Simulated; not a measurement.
# Y2V2O6, BLYP: a self-consistent calculation at fixed positions

Program: an electronic-structure code (development build), plane waves with its own PAW datasets. The cell is a known structure type with other elements put in, at an estimated volume. It was generated, and needn't be a real material.

## Input

Lengths are in Å, energies in eV and positions fractional. Keys for the starting density, mixing and convergence are left out.

```yaml
crystal:
  lattice:
    - [1.805552, 3.127319, 0.0]
    - [-3.611114, 0.0, 0.0]
    - [0.0, 0.0, 11.294087]
  atoms:
    - { symbol: "Y", position: [0.0, 0.0, 0.0] }
    - { symbol: "Y", position: [0.0, 0.0, 0.5] }
    - { symbol: V, position: [0.66667, 0.33334, 0.25] }
    - { symbol: V, position: [0.33333, 0.66667, 0.75] }
    - { symbol: O, position: [0.0, 0.0, 0.25] }
    - { symbol: O, position: [0.0, 0.0, 0.75] }
    - { symbol: O, position: [0.66667, 0.33334, 0.08707] }
    - { symbol: O, position: [0.33333, 0.66667, 0.58707] }
    - { symbol: O, position: [0.66667, 0.33334, 0.41293] }
    - { symbol: O, position: [0.33334, 0.66667, 0.91293] }
kpoints:
  mp_grid: { grid: [6, 6, 2], shift: [0.0, 0.0, 0.5] }
magnetization:
  spin_polarized: false
scf:
  occupations: { method: fermi_dirac }
  lower_state_search: "off"
hamiltonian:
  pseudopotentials: { kind: paw }
  xc: blyp
basis:
  ecutwfc: 420
```

## Result

- Free energy: -16990.5693 eV per cell, -1699.0569 eV per atom (its zero depends on the PAW datasets)
- Energy extrapolated to zero smearing: -16990.3881 eV per cell
- Valence electrons: 84
- k-points at the start of the run: 7
- Spin: not polarised

Electrons near each atom are the smooth valence density's integral over a sphere (radii in Å: Y 1.40, V 1.40, O 0.95). The spheres may overlap, only waves up to 11 Å⁻¹ are summed, and the values aren't ionic charges.

| Atom | Electrons |
|---|---|
| Y 1 | 8.97 |
| Y 2 | 8.97 |
| V 3 | 12.94 |
| V 4 | 12.94 |
| O 5 | 5.66 |
| O 6 | 5.66 |
| O 7 | 5.82 |
| O 8 | 5.82 |
| O 9 | 5.82 |
| O 10 | 5.82 |

Long-wave Fourier components of the smooth valence density, as its integral over the cell times exp(-iG·r), in electrons:

| h k l | d, Å | Re | Im |
|---|---|---|---|
| 0 0 2 | 5.647 | -6.16 | 0.00 |
| 0 1 0 | 3.127 | 2.42 | 0.00 |
| 1 0 0 | 3.127 | 2.42 | 0.00 |
| 1 -1 0 | 3.127 | 2.42 | 0.00 |
| 0 1 1 | 3.014 | -22.7 | 0.00 |
| 0 1 -1 | 3.014 | 22.7 | 0.00 |
| 1 0 1 | 3.014 | 22.7 | 0.00 |
| 1 0 -1 | 3.014 | -22.7 | 0.00 |
| 1 -1 1 | 3.014 | -22.7 | 0.00 |
| 1 -1 -1 | 3.014 | 22.7 | 0.00 |
| 0 0 4 | 2.824 | 24.3 | 0.00 |
| 0 1 2 | 2.736 | 4.78 | 0.00 |
| 0 1 -2 | 2.736 | 4.78 | 0.00 |
| 1 0 2 | 2.736 | 4.78 | 0.00 |

This state isn't known to be the ground state.
